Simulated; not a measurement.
# Pt4Si4Nd2, r2SCAN: a self-consistent calculation at fixed positions

Program: an electronic-structure code (development build), plane waves with its own PAW datasets. The cell matches entry 1538221 of the Crystallography Open Database, at 1.042 times its volume per atom.

## Input

Lengths are in Å, energies in eV and positions fractional. Keys for the starting density, mixing and convergence are left out.

```yaml
crystal:
  lattice:
    - [-2.14557198, 2.14557198, 4.95752323]
    - [4.29114395, -4.29114395, 9.91504646]
    - [2.14557198, 2.14557198, -4.95752323]
  atoms:
    - { symbol: Pt, position: [0.75, 0.125, 0.5] }
    - { symbol: Pt, position: [0.75, 0.625, 0.5] }
    - { symbol: Pt, position: [0.25, 0.375, 0.5] }
    - { symbol: Pt, position: [0.25, 0.875, 0.5] }
    - { symbol: Si, position: [0.375, 0.1875, 0.0] }
    - { symbol: Si, position: [0.375, 0.6875, 0.0] }
    - { symbol: Si, position: [0.625, 0.3125, 0.0] }
    - { symbol: Si, position: [0.625, 0.8125, 0.0] }
    - { symbol: Nd, position: [0.0, 0.0, 0.0], spin: 3.0 }
    - { symbol: Nd, position: [0.0, 0.5, 0.0], spin: 3.0 }
kpoints:
  mp_grid: { grid: [5, 3, 6], shift: [0.0, 0.0, 0.5] }
magnetization:
  spin_polarized: true
scf:
  occupations: { method: fermi_dirac }
hamiltonian:
  pseudopotentials: { kind: paw }
  xc: r2scan
basis:
  ecutwfc: 500
```

## Result

- Free energy: -67404.8369 eV per cell, -6740.4837 eV per atom (its zero depends on the PAW datasets)
- Energy extrapolated to zero smearing: -67404.7145 eV per cell
- Valence electrons: 116
- k-points at the start of the run: 45
- Spin: collinear
- Total spin moment of the cell: about 6.8 μB

Electrons near each atom are the smooth valence density's integral over a sphere (radii in Å: Pt 1.40, Si 1.40, Nd 1.40). The spheres may overlap, only waves up to 11 Å⁻¹ are summed, and the values aren't ionic charges. The spin moments are the program's own, from other spheres that don't overlap.

| Atom | Electrons | Spin moment, μB |
|---|---|---|
| Pt 1 | 17.21 | 0.01 |
| Pt 2 | 17.21 | 0.01 |
| Pt 3 | 17.21 | 0.01 |
| Pt 4 | 17.21 | 0.01 |
| Si 5 | 3.68 | 0.00 |
| Si 6 | 3.68 | 0.00 |
| Si 7 | 3.68 | 0.00 |
| Si 8 | 3.68 | 0.00 |
| Nd 9 | 11.49 | 3.26 |
| Nd 10 | 11.49 | 3.26 |

Long-wave Fourier components of the smooth valence density, as the integral over the cell of the density times exp(-iG·r), in electrons:

| h k l | d, Å | Re | Im |
|---|---|---|---|
| 1 2 -1 | 4.957 | -38.8 | 0.00 |
| 0 2 -1 | 3.938 | 11.9 | 0.00 |
| 1 0 0 | 3.938 | 11.9 | 0.00 |
| 1 0 -1 | 3.938 | 11.9 | 0.00 |
| 0 2 0 | 3.938 | 11.9 | 0.00 |
| 0 0 1 | 3.034 | -26.5 | 0.00 |
| 1 -2 0 | 3.034 | -26.5 | 0.00 |
| 1 4 -2 | 2.618 | 12.6 | 0.00 |
| 2 2 -1 | 2.618 | 12.6 | 0.00 |
| 2 2 -2 | 2.618 | 12.6 | 0.00 |
| 1 4 -1 | 2.618 | 12.6 | 0.00 |
| 2 0 -1 | 2.588 | 47.9 | 0.00 |
| 1 2 -2 | 2.588 | 47.9 | 0.00 |
| 0 4 -1 | 2.588 | 47.9 | 0.00 |

This state isn't known to be the ground state. An open f shell has many self-consistent states, and a run often ends in a higher one.
